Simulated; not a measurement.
# I2S4Cu2, a composed functional: a self-consistent calculation at fixed positions

Program: an electronic-structure code (development build), plane waves with its own PAW datasets. The cell is a known structure type with other elements put in, at an estimated volume. It was generated, and needn't be a real material.

## Input

Lengths are in Å, energies in eV and positions fractional. Keys for the starting density, mixing and convergence are left out.

```yaml
crystal:
  lattice:
    - [0.0, 5.87689383, 0.0]
    - [5.87689383, 0.0, 0.0]
    - [2.93844742, 2.93844742, -5.88267574]
  atoms:
    - { symbol: I, position: [0.5, 0.5, 0.0] }
    - { symbol: I, position: [0.25, 0.75, 0.5] }
    - { symbol: S, position: [0.375, 0.315, 0.75] }
    - { symbol: S, position: [0.685, 0.125, 0.25] }
    - { symbol: S, position: [0.875, 0.935, 0.75] }
    - { symbol: S, position: [0.065, 0.625, 0.25] }
    - { symbol: Cu, position: [0.0, 0.0, 0.0] }
    - { symbol: Cu, position: [0.75, 0.25, 0.5] }
kpoints:
  mp_grid: { grid: [4, 4, 3], shift: [0.0, 0.0, 0.5] }
magnetization:
  spin_polarized: false
scf:
  occupations: { method: gaussian, width: 0.1451 }
  lower_state_search: "off"
hamiltonian:
  pseudopotentials: { kind: paw }
  xc: { exchange: rpbe, correlation: pbe }
basis:
  ecutwfc: 420
```

## Result

- Free energy: -31923.0189 eV per cell, -3990.3774 eV per atom (its zero depends on the PAW datasets)
- Energy extrapolated to zero smearing: -31922.9759 eV per cell
- Valence electrons: 96
- k-points at the start of the run: 17
- Spin: not polarised

Electrons near each atom are the smooth valence density's integral over a sphere (radii in Å: I 1.40, S 1.32, Cu 1.40). The spheres may overlap, only waves up to 11 Å⁻¹ are summed, and the values aren't ionic charges.

| Atom | Electrons |
|---|---|
| I 1 | 14.92 |
| I 2 | 14.92 |
| S 3 | 5.20 |
| S 4 | 5.20 |
| S 5 | 5.20 |
| S 6 | 5.20 |
| Cu 7 | 18.51 |
| Cu 8 | 18.51 |

Long-wave Fourier components of the smooth valence density, as its integral over the cell times exp(-iG·r), in electrons:

| h k l | d, Å | Re | Im |
|---|---|---|---|
| 0 1 0 | 5.258 | 5.67 | -5.67 |
| 0 1 1 | 5.258 | 5.67 | 5.67 |
| 1 0 0 | 5.258 | 5.67 | 5.67 |
| 1 0 1 | 5.258 | 5.67 | -5.67 |
| 1 1 0 | 3.394 | 52.6 | 11.6 |
| 1 1 2 | 3.394 | 52.6 | -11.6 |
| 1 -1 1 | 3.394 | 52.6 | 11.6 |
| 1 -1 -1 | 3.394 | 52.6 | -11.6 |
| 0 1 2 | 3.262 | 2.81 | -2.81 |
| 0 1 -1 | 3.262 | 2.81 | 2.81 |
| 1 0 2 | 3.262 | 2.81 | 2.81 |
| 1 0 -1 | 3.262 | 2.81 | -2.81 |
| 0 0 2 | 2.941 | 38.5 | 0.00 |
| 0 2 1 | 2.938 | 39.9 | 0.00 |

This state isn't known to be the ground state.
